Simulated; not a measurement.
# Cs2Ni2Br6, PBE: a self-consistent calculation at fixed positions

Program: an electronic-structure code (development build), plane waves with its own PAW datasets. The cell is disordered. It was generated, and needn't be a real material.

## Input

Lengths are in Å, energies in eV and positions fractional. Keys for the starting density, mixing and convergence are left out.

```yaml
crystal:
  lattice:
    - [6.278072, -0.492882, -0.319262]
    - [1.536979, 7.805864, -0.115526]
    - [-0.82032, -0.775477, 6.390185]
  atoms:
    - { symbol: Cs, position: [0.267014, 0.891763, 0.061933] }
    - { symbol: Cs, position: [0.677623, 0.11297, 0.74783] }
    - { symbol: Ni, position: [0.869476, 0.555478, 0.067105] }
    - { symbol: Ni, position: [0.773015, 0.27049, 0.293276] }
    - { symbol: Br, position: [0.135907, 0.172169, 0.562456] }
    - { symbol: Br, position: [0.079144, 0.513062, 0.712206] }
    - { symbol: Br, position: [0.182333, 0.33009, 0.240927] }
    - { symbol: Br, position: [0.173125, 0.769138, 0.522107] }
    - { symbol: Br, position: [0.461631, 0.465251, 0.059885] }
    - { symbol: Br, position: [0.805671, 0.879247, 0.278893] }
kpoints:
  mp_grid: { grid: [3, 3, 3], shift: [0.0, 0.5, 0.0] }
magnetization:
  spin_polarized: false
scf:
  occupations: { method: fermi_dirac }
  lower_state_search: "off"
hamiltonian:
  pseudopotentials: { kind: paw }
  xc: pbe
basis:
  ecutwfc: 420
```

## Result

- Free energy: -39720.8249 eV per cell, -3972.0825 eV per atom (its zero depends on the PAW datasets)
- Energy extrapolated to zero smearing: -39720.6218 eV per cell
- Valence electrons: 96
- k-points at the start of the run: 14
- Spin: not polarised

Electrons near each atom are the smooth valence density's integral over a sphere (radii in Å: Cs 1.40, Ni 1.38, Br 1.40). The spheres may overlap, only waves up to 11 Å⁻¹ are summed, and the values aren't ionic charges.

| Atom | Electrons |
|---|---|
| Cs 1 | 6.72 |
| Cs 2 | 6.69 |
| Ni 3 | 16.97 |
| Ni 4 | 16.98 |
| Br 5 | 6.09 |
| Br 6 | 6.00 |
| Br 7 | 6.05 |
| Br 8 | 6.05 |
| Br 9 | 6.03 |
| Br 10 | 6.08 |

Long-wave Fourier components of the smooth valence density, as the integral over the cell of the density times exp(-iG·r), in electrons:

| h k l | d, Å | Re | Im |
|---|---|---|---|
| 0 1 0 | 7.825 | -13.9 | -12.5 |
| 0 0 1 | 6.336 | 9.12 | -23.7 |
| 1 0 0 | 6.191 | 20.3 | 14.8 |
| 0 1 -1 | 5.299 | -7.75 | 2.31 |
| 1 1 0 | 5.090 | 2.02 | -3.78 |
| 1 0 -1 | 4.806 | -19.1 | 12.4 |
| 1 -1 0 | 4.650 | -22.4 | -9.51 |
| 0 1 1 | 4.619 | -24.5 | 16.7 |
| 1 1 -1 | 4.465 | -2.70 | 0.93 |
| 1 0 1 | 4.127 | 15.4 | 2.24 |
| 0 2 0 | 3.913 | -1.87 | 0.41 |
| 1 -1 -1 | 3.804 | 4.33 | -18.5 |
| 1 -1 1 | 3.695 | -5.14 | -10.1 |
| 1 1 1 | 3.608 | -20.3 | -12.9 |

This state isn't known to be the ground state. Spin polarisation was switched off, and a magnetic state may lie much lower.
